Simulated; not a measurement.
# Cu2P2S2, PBE0: a self-consistent calculation at fixed positions

Program: an electronic-structure code (development build), plane waves with its own PAW datasets. The cell is a known structure type with other elements put in, at an estimated volume. It was generated, and needn't be a real material.

## Input

Lengths are in Å, energies in eV and positions fractional. Keys for the starting density, mixing and convergence are left out.

```yaml
crystal:
  lattice:
    - [0.0, 0.0, 4.614268]
    - [3.357429, 0.0, 0.0]
    - [1.678715, 5.800794, -2.307134]
  atoms:
    - { symbol: Cu, position: [0.6232, 0.8768, 0.2464], spin: 1.0 }
    - { symbol: Cu, position: [0.3768, 0.1232, 0.7536], spin: 1.0 }
    - { symbol: P, position: [0.235, 0.5, 0.0] }
    - { symbol: P, position: [0.765, 0.5, 0.0] }
    - { symbol: S, position: [0.212, 0.788, 0.424] }
    - { symbol: S, position: [0.788, 0.212, 0.576] }
kpoints:
  mp_grid: { grid: [3, 3, 2], shift: [0, 0, 0] }
magnetization:
  spin_polarized: true
scf:
  occupations: { method: fermi_dirac }
hamiltonian:
  pseudopotentials: { kind: paw }
  xc: pbe0
basis:
  ecutwfc: 420
```

## Result

The hybrid ran on the mesh above. Its free energy and density were then corrected to a 4×6×3 mesh, by adding the change that a PBE run showed between the two meshes.

- Free energy: -16563.0274 eV per cell, -2760.5046 eV per atom (its zero depends on the PAW datasets)
- Valence electrons: 60
- k-points at the start of the run: 10
- Spin: collinear, with every site's spin moment under 0.01 μB

Electrons near each atom are the smooth valence density's integral over a sphere (radii in Å: Cu 1.40, P 1.39, S 1.32). The spheres may overlap, only waves up to 11 Å⁻¹ are summed, and the values aren't ionic charges.

| Atom | Electrons |
|---|---|
| Cu 1 | 18.63 |
| Cu 2 | 18.63 |
| P 3 | 4.59 |
| P 4 | 4.59 |
| S 5 | 5.15 |
| S 6 | 5.15 |

Long-wave Fourier components of the smooth valence density, as its integral over the cell times exp(-iG·r), in electrons:

| h k l | d, Å | Re | Im |
|---|---|---|---|
| 0 0 1 | 5.801 | -0.25 | 0.00 |
| 1 0 0 | 4.288 | -21.1 | 0.00 |
| 1 0 -1 | 4.288 | -21.1 | 0.00 |
| 0 1 1 | 3.225 | 18.9 | 0.00 |
| 0 1 0 | 3.225 | 18.9 | 0.00 |
| 1 0 1 | 2.964 | 16.7 | 0.00 |
| 1 0 -2 | 2.964 | 16.7 | 0.00 |
| 0 0 2 | 2.900 | -22.8 | 0.00 |
| 1 1 0 | 2.715 | -23.8 | 0.00 |
| 1 -1 -1 | 2.715 | -23.8 | 0.00 |
| 0 1 2 | 2.535 | -22.7 | 0.00 |
| 0 1 -1 | 2.535 | -22.7 | 0.00 |
| 1 1 1 | 2.459 | -3.71 | 0.00 |
| 1 -1 0 | 2.459 | -3.71 | 0.00 |

This state isn't known to be the ground state.
